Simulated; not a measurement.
# CrFeIr, revPBE: a self-consistent calculation at fixed positions

Program: an electronic-structure code (development build), plane waves with its own PAW datasets. The cell is a known structure type with other elements put in, at an estimated volume, with no exact symmetry. It was generated, and needn't be a real material.

## Input

Lengths are in Å, energies in eV and positions fractional. Keys for the starting density, mixing and convergence are left out.

```yaml
crystal:
  lattice:
    - [2.68221923, 0.03758107, -0.00581849]
    - [-1.31107, 2.37962747, -0.06058869]
    - [-0.2630116, -0.3514831, 6.51168632]
  atoms:
    - { symbol: Cr, position: [0.008304254, 0.999354857, 0.990665427], spin: 2.73, spin_axis: [0.0, 0.0, 1.0] }
    - { symbol: Fe, position: [0.339739016, 0.680395448, 0.338718877], spin: 3.64, spin_axis: [0.92442, 0.0, 0.38136] }
    - { symbol: Ir, position: [0.635294429, 0.326107814, 0.660714912] }
kpoints:
  mp_grid: { grid: [7, 7, 3], shift: [0.5, 0.5, 0.5] }
magnetization:
  noncollinear: true
  spin_orbit: false
scf:
  occupations: { method: fermi_dirac }
hamiltonian:
  pseudopotentials: { kind: paw }
  xc: revpbe
basis:
  ecutwfc: 420
```

## Result

The moments were held by a constraint that the input above leaves out: spin_locking {"lock_directions": true}.

- Free energy: -19809.2871 eV per cell, -6603.0957 eV per atom (its zero depends on the PAW datasets)
- Energy extrapolated to zero smearing: -19809.2221 eV per cell
- Valence electrons: 47
- k-points at the start of the run: 74
- Spin: spinor wavefunctions
- Total spin moment of the cell: about (2.4, 0.0, 1.0) μB

Electrons near each atom are the smooth valence density's integral over a sphere (radii in Å: Cr 1.40, Fe 1.40, Ir 1.40). The spheres may overlap, only waves up to 11 Å⁻¹ are summed, and the values aren't ionic charges. The spin moments are the program's own, under a smooth weight round each atom that overlaps its neighbours', so an atom can show some of a neighbour's spin and they needn't add up to the total.

| Atom | Electrons | Spin moment (x, y, z), μB |
|---|---|---|
| Cr 1 | 13.44 | 0.00, 0.00, 0.00 |
| Fe 2 | 15.65 | 2.31, 0.00, 0.95 |
| Ir 3 | 16.18 | 0.07, 0.00, 0.03 |

Long-wave Fourier components of the smooth valence density, as its integral over the cell times exp(-iG·r), in electrons:

| h k l | d, Å | Re | Im |
|---|---|---|---|
| 0 0 1 | 6.500 | -3.10 | 0.95 |
| 0 0 2 | 3.250 | -0.09 | 2.25 |
| 0 1 0 | 2.391 | 0.17 | 2.15 |
| 1 0 0 | 2.361 | -2.39 | -2.99 |
| 1 -1 0 | 2.315 | -0.20 | 0.85 |
| 0 1 -1 | 2.304 | -1.28 | -2.19 |
| 1 0 -1 | 2.275 | 23.7 | 0.23 |
| 0 1 1 | 2.188 | 22.7 | -0.09 |
| 1 -1 1 | 2.183 | 22.6 | 1.37 |
| 1 -1 -1 | 2.178 | -0.70 | -3.73 |
| 1 0 1 | 2.167 | 1.34 | 1.94 |
| 0 0 3 | 2.167 | 22.4 | 1.06 |
| 0 1 -2 | 2.004 | 20.5 | -1.07 |
| 1 0 -2 | 1.983 | -0.13 | 0.84 |
